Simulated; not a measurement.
# Ca2Ir4, PBE: a self-consistent calculation at fixed positions

Program: an electronic-structure code (development build), plane waves with its own PAW datasets. The cell is a known structure type with other elements put in, at an estimated volume. It was generated, and needn't be a real material.

## Input

Lengths are in Å, energies in eV and positions fractional. Keys for the starting density, mixing and convergence are left out.

```yaml
crystal:
  lattice:
    - [0.0, 3.774777, 3.774777]
    - [3.774777, 0.0, 3.774777]
    - [3.774777, 3.774777, 0.0]
  atoms:
    - { symbol: Ca, position: [0.0, 0.0, 0.0] }
    - { symbol: Ca, position: [0.25, 0.25, 0.25] }
    - { symbol: Ir, position: [0.625, 0.625, 0.625] }
    - { symbol: Ir, position: [0.125, 0.625, 0.625] }
    - { symbol: Ir, position: [0.625, 0.625, 0.125] }
    - { symbol: Ir, position: [0.625, 0.125, 0.625] }
kpoints:
  mp_grid: { grid: [4, 4, 4], shift: [0.0, 0.0, 0.0] }
magnetization:
  spin_polarized: false
scf:
  occupations: { method: gaussian, width: 0.1138 }
  lower_state_search: "off"
hamiltonian:
  pseudopotentials: { kind: paw }
  xc: pbe
basis:
  ecutwfc: 420
```

## Result

- Free energy: -51377.5985 eV per cell, -8562.9331 eV per atom (its zero depends on the PAW datasets)
- Energy extrapolated to zero smearing: -51377.5793 eV per cell
- Valence electrons: 88
- k-points at the start of the run: 8
- Spin: not polarised

Electrons near each atom are the smooth valence density's integral over a sphere (radii in Å: Ca 1.40, Ir 1.40). The spheres may overlap, only waves up to 11 Å⁻¹ are summed, and the values aren't ionic charges.

| Atom | Electrons |
|---|---|
| Ca 1 | 8.61 |
| Ca 2 | 8.61 |
| Ir 3 | 16.07 |
| Ir 4 | 16.07 |
| Ir 5 | 16.07 |
| Ir 6 | 16.07 |

Long-wave Fourier components of the smooth valence density, as its integral over the cell times exp(-iG·r), in electrons:

| h k l | d, Å | Re | Im |
|---|---|---|---|
| 0 1 0 | 4.359 | -11.1 | 11.1 |
| 1 0 0 | 4.359 | -11.1 | 11.1 |
| 1 1 1 | 4.359 | -11.1 | -11.1 |
| 0 0 1 | 4.359 | -11.1 | 11.1 |
| 0 1 -1 | 2.669 | 9.93 | 0.00 |
| 1 0 -1 | 2.669 | 9.93 | 0.00 |
| 1 1 2 | 2.669 | 9.93 | 0.00 |
| 1 2 1 | 2.669 | 9.93 | 0.00 |
| 1 -1 0 | 2.669 | 9.93 | 0.00 |
| 2 1 1 | 2.669 | 9.93 | 0.00 |
| 0 1 2 | 2.276 | 14.3 | 14.3 |
| 0 2 1 | 2.276 | 14.3 | 14.3 |
| 1 0 2 | 2.276 | 14.3 | 14.3 |
| 1 2 2 | 2.276 | 14.3 | -14.3 |

This state isn't known to be the ground state.
